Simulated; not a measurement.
# Ge2Cs2Zr2, r2SCAN: a self-consistent calculation at fixed positions

Program: an electronic-structure code (development build), plane waves with its own PAW datasets. The cell is a known structure type with other elements put in, at an estimated volume. It was generated, and needn't be a real material.

## Input

Lengths are in Å, energies in eV and positions fractional. Keys for the starting density, mixing and convergence are left out.

```yaml
crystal:
  lattice:
    - [2.386609, 4.133727, 0.0]
    - [-2.386609, 4.133727, 0.0]
    - [0.0, 0.0, 8.268502]
  atoms:
    - { symbol: Ge, position: [0.3333, 0.3334, 0.4582] }
    - { symbol: Ge, position: [0.6666, 0.6667, 0.9582] }
    - { symbol: Cs, position: [0.3333, 0.3334, 0.0014] }
    - { symbol: Cs, position: [0.6666, 0.6667, 0.5014] }
    - { symbol: Zr, position: [0.0, 0.0, 0.25] }
    - { symbol: Zr, position: [0.0, 0.0, 0.75] }
kpoints:
  mp_grid: { grid: [4, 4, 2], shift: [0.0, 0.0, 0.0] }
magnetization:
  spin_polarized: false
scf:
  occupations: { method: gaussian, width: 0.0161 }
  lower_state_search: "off"
hamiltonian:
  pseudopotentials: { kind: paw }
  xc: r2scan
basis:
  ecutwfc: 500
```

## Result

- Free energy: -28358.1016 eV per cell, -4726.3503 eV per atom (its zero depends on the PAW datasets)
- Energy extrapolated to zero smearing: -28358.0999 eV per cell
- Valence electrons: 70
- k-points at the start of the run: 14
- Spin: not polarised

Electrons near each atom are the smooth valence density's integral over a sphere (radii in Å: Ge 1.40, Cs 1.40, Zr 1.40). The spheres may overlap, only waves up to 11 Å⁻¹ are summed, and the values aren't ionic charges.

| Atom | Electrons |
|---|---|
| Ge 1 | 13.00 |
| Ge 2 | 13.00 |
| Cs 3 | 6.90 |
| Cs 4 | 6.90 |
| Zr 5 | 9.78 |
| Zr 6 | 9.78 |

Long-wave Fourier components of the smooth valence density, as its integral over the cell times exp(-iG·r), in electrons:

| h k l | d, Å | Re | Im |
|---|---|---|---|
| 0 0 2 | 4.134 | 13.7 | 11.4 |
| 0 1 0 | 4.134 | -0.45 | 0.01 |
| 1 0 0 | 4.134 | -0.45 | -0.01 |
| 1 1 0 | 4.134 | -0.44 | 0.00 |
| 0 1 1 | 3.697 | -4.96 | 10.9 |
| 0 1 -1 | 3.697 | 4.97 | 10.9 |
| 1 0 1 | 3.697 | -4.97 | 10.9 |
| 1 0 -1 | 3.697 | 4.96 | 10.9 |
| 1 1 1 | 3.697 | 4.97 | -10.9 |
| 1 1 -1 | 3.697 | -4.97 | -10.9 |
| 0 1 2 | 2.923 | -22.2 | -4.59 |
| 0 1 -2 | 2.923 | -22.2 | 4.60 |
| 1 0 2 | 2.923 | -22.2 | -4.60 |
| 1 0 -2 | 2.923 | -22.2 | 4.59 |

This state isn't known to be the ground state.
